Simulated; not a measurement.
# Si4Sr2Pd4, r2SCAN: a self-consistent calculation at fixed positions

Program: an electronic-structure code (development build), plane waves with its own PAW datasets. The cell is strained, with displaced atoms. It was generated, and needn't be a real material.

## Input

Lengths are in Å, energies in eV and positions fractional. Keys for the starting density, mixing and convergence are left out.

```yaml
crystal:
  lattice:
    - [-2.187603, 6.55099, 4.998783]
    - [4.368381, -0.00106, -0.001591]
    - [2.185484, 2.185422, -5.00201]
  atoms:
    - { symbol: Si, position: [0.173154, 0.366886, 0.456447] }
    - { symbol: Si, position: [0.678721, 0.381093, 0.924979] }
    - { symbol: Si, position: [0.295235, 0.629569, 0.034832] }
    - { symbol: Si, position: [0.817503, 0.651416, 0.586756] }
    - { symbol: Sr, position: [0.992108, 0.989134, 0.007754] }
    - { symbol: Sr, position: [0.498426, 0.990964, 0.489714] }
    - { symbol: Pd, position: [0.357856, 0.257043, 0.84629] }
    - { symbol: Pd, position: [0.893354, 0.248001, 0.367679] }
    - { symbol: Pd, position: [0.13109, 0.73308, 0.612468] }
    - { symbol: Pd, position: [0.619105, 0.728284, 0.114337] }
kpoints:
  mp_grid: { grid: [3, 5, 4], shift: [0.5, 0.5, 0.5] }
magnetization:
  spin_polarized: false
scf:
  occupations: { method: fermi_dirac }
  lower_state_search: "off"
hamiltonian:
  pseudopotentials: { kind: paw }
  xc: r2scan
basis:
  ecutwfc: 500
```

## Result

- Free energy: -37616.3517 eV per cell, -3761.6352 eV per atom (its zero depends on the PAW datasets)
- Energy extrapolated to zero smearing: -37616.2671 eV per cell
- Valence electrons: 108
- k-points at the start of the run: 30
- Spin: not polarised

Electrons near each atom are the smooth valence density's integral over a sphere (radii in Å: Si 1.40, Sr 1.40, Pd 1.40). The spheres may overlap, only waves up to 11 Å⁻¹ are summed, and the values aren't ionic charges.

| Atom | Electrons |
|---|---|
| Si 1 | 3.90 |
| Si 2 | 3.44 |
| Si 3 | 3.40 |
| Si 4 | 3.36 |
| Sr 5 | 8.09 |
| Sr 6 | 8.05 |
| Pd 7 | 17.51 |
| Pd 8 | 17.50 |
| Pd 9 | 17.60 |
| Pd 10 | 17.37 |

Long-wave Fourier components of the smooth valence density, as its integral over the cell times exp(-iG·r), in electrons:

| h k l | d, Å | Re | Im |
|---|---|---|---|
| 1 0 0 | 8.004 | 2.28 | -3.30 |
| 0 0 1 | 5.302 | -1.59 | 1.63 |
| 1 0 -1 | 5.000 | -46.6 | 6.11 |
| 1 -1 -1 | 4.004 | 9.31 | -1.45 |
| 1 0 1 | 4.004 | 7.80 | 0.78 |
| 0 1 0 | 4.002 | 3.19 | 0.81 |
| 2 0 0 | 4.002 | 7.15 | -0.51 |
| 1 -1 0 | 3.835 | 2.43 | 3.40 |
| 0 1 1 | 3.835 | -0.09 | 0.05 |
| 2 0 -1 | 3.636 | -1.17 | 6.22 |
| 2 -1 -1 | 3.372 | -2.63 | -3.92 |
| 1 1 0 | 3.369 | -0.70 | -1.88 |
| 2 -1 0 | 3.090 | -32.7 | 3.50 |
| 1 1 1 | 3.088 | -33.0 | -5.86 |

This state isn't known to be the ground state.
